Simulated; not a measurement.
# Na2N4P2, PBE: a self-consistent calculation at fixed positions

Program: an electronic-structure code (development build), plane waves with its own PAW datasets. The cell is strained, with displaced atoms. It was generated, and needn't be a real material.

## Input

Lengths are in Å, energies in eV and positions fractional. Keys for the starting density, mixing and convergence are left out.

```yaml
crystal:
  lattice:
    - [-2.571335, 2.503638, 3.692801]
    - [2.448052, -2.511599, 3.610606]
    - [2.617388, 2.557653, -3.698476]
  atoms:
    - { symbol: Na, position: [0.473265, 0.479609, 0.967477] }
    - { symbol: Na, position: [0.279702, 0.767977, 0.520107] }
    - { symbol: "N", position: [0.362043, 0.279898, 0.378903] }
    - { symbol: "N", position: [0.761982, 0.135884, 0.129892] }
    - { symbol: "N", position: [0.881918, 0.001748, 0.641341] }
    - { symbol: "N", position: [0.952178, 0.614703, 0.837769] }
    - { symbol: P, position: [0.016766, 0.006481, 0.99591] }
    - { symbol: P, position: [0.719915, 0.24709, 0.491819] }
kpoints:
  mp_grid: { grid: [4, 5, 5], shift: [0.0, 0.5, 0.5] }
magnetization:
  spin_polarized: false
scf:
  occupations: { method: fermi_dirac }
  lower_state_search: "off"
hamiltonian:
  pseudopotentials: { kind: paw }
  xc: pbe
basis:
  ecutwfc: 420
```

## Result

- Free energy: -6023.6774 eV per cell, -752.9597 eV per atom (its zero depends on the PAW datasets)
- Energy extrapolated to zero smearing: -6023.6774 eV per cell
- Valence electrons: 48
- k-points at the start of the run: 51
- Spin: not polarised

Electrons near each atom are the smooth valence density's integral over a sphere (radii in Å: Na 1.40, N 1.02, P 1.39). The spheres may overlap, only waves up to 11 Å⁻¹ are summed, and the values aren't ionic charges.

| Atom | Electrons |
|---|---|
| Na 1 | 8.37 |
| Na 2 | 8.42 |
| N 3 | 5.31 |
| N 4 | 5.06 |
| N 5 | 5.26 |
| N 6 | 5.33 |
| P 7 | 7.48 |
| P 8 | 6.99 |

Long-wave Fourier components of the smooth valence density, as the integral over the cell of the density times exp(-iG·r), in electrons:

| h k l | d, Å | Re | Im |
|---|---|---|---|
| 1 0 -1 | 4.228 | 0.76 | 1.31 |
| 0 1 -1 | 4.162 | 1.10 | -1.24 |
| 1 0 0 | 4.156 | -1.80 | -1.05 |
| 0 1 0 | 4.095 | -0.91 | -0.81 |
| 1 1 -1 | 3.650 | -0.15 | 1.23 |
| 0 0 1 | 3.612 | -0.62 | 3.17 |
| 1 -1 0 | 3.547 | 1.49 | 0.50 |
| 1 1 -2 | 2.601 | 14.8 | 7.18 |
| 2 0 -1 | 2.573 | 15.0 | -8.50 |
| 1 1 0 | 2.535 | 13.6 | 7.46 |
| 1 -1 -1 | 2.531 | 7.56 | -0.83 |
| 1 -1 1 | 2.530 | 9.42 | 0.41 |
| 0 2 -1 | 2.515 | 13.0 | -9.65 |
| 2 1 -2 | 2.223 | -9.73 | -7.71 |

This state isn't known to be the ground state.
